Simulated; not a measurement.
# Sb2Na2TiO, PBE: a self-consistent calculation at fixed positions

Program: an electronic-structure code (development build), plane waves with its own PAW datasets. The cell is a crystal's, with a point defect. It was generated, and needn't be a real material.

## Input

Lengths are in Å, energies in eV and positions fractional. Keys for the starting density, mixing and convergence are left out.

```yaml
crystal:
  lattice:
    - [0.001053, 4.151898, 0.00181]
    - [4.166857, 0.001053, -0.002559]
    - [2.089056, 2.072866, -8.295128]
  atoms:
    - { symbol: Sb, position: [0.097779, 0.122725, 0.740513] }
    - { symbol: Sb, position: [0.839779, 0.895448, 0.23381] }
    - { symbol: Na, position: [0.350764, 0.335027, 0.358705] }
    - { symbol: Na, position: [0.710721, 0.688823, 0.614492] }
    - { symbol: Ti, position: [0.040799, 0.452693, 0.003563] }
    - { symbol: O, position: [0.492289, 0.56546, 0.972471] }
kpoints:
  mp_grid: { grid: [5, 5, 2], shift: [0.5, 0.5, 0.5] }
magnetization:
  spin_polarized: false
scf:
  occupations: { method: fermi_dirac, width: 0.0256 }
hamiltonian:
  pseudopotentials: { kind: paw }
  xc: pbe
total_charge: -1
basis:
  ecutwfc: 420
```

## Result

- Free energy: -19003.9245 eV per cell, -3167.3207 eV per atom (its zero depends on the PAW datasets)
- Energy extrapolated to zero smearing: -19003.9224 eV per cell
- Valence electrons: 67
- k-points at the start of the run: 25
- Spin: not polarised

Electrons near each atom are the smooth valence density's integral over a sphere (radii in Å: Sb 1.40, Na 1.40, Ti 1.40, O 0.95). The spheres may overlap, only waves up to 11 Å⁻¹ are summed, and the values aren't ionic charges.

| Atom | Electrons |
|---|---|
| Sb 1 | 13.18 |
| Sb 2 | 13.29 |
| Na 3 | 8.37 |
| Na 4 | 8.36 |
| Ti 5 | 11.02 |
| O 6 | 5.57 |

Long-wave Fourier components of the smooth valence density, as its integral over the cell times exp(-iG·r), in electrons:

| h k l | d, Å | Re | Im |
|---|---|---|---|
| 0 0 1 | 8.295 | 5.65 | -0.20 |
| 0 0 2 | 4.147 | -8.78 | -2.32 |
| 0 1 1 | 4.043 | -3.69 | -0.92 |
| 0 1 0 | 4.040 | -3.04 | -0.95 |
| 1 0 0 | 4.029 | 12.0 | 1.65 |
| 1 0 1 | 4.027 | 13.7 | 1.42 |
| 0 1 2 | 3.330 | -13.8 | -1.96 |
| 0 1 -1 | 3.326 | -10.6 | -0.17 |
| 1 0 -1 | 3.322 | 1.72 | -6.41 |
| 1 0 2 | 3.319 | 3.76 | -8.97 |
| 1 1 1 | 2.942 | 27.2 | 0.46 |
| 1 -1 0 | 2.940 | 27.8 | 8.59 |
| 1 1 2 | 2.773 | -12.3 | 0.90 |
| 1 -1 -1 | 2.773 | -11.9 | 6.33 |

This state isn't known to be the ground state.
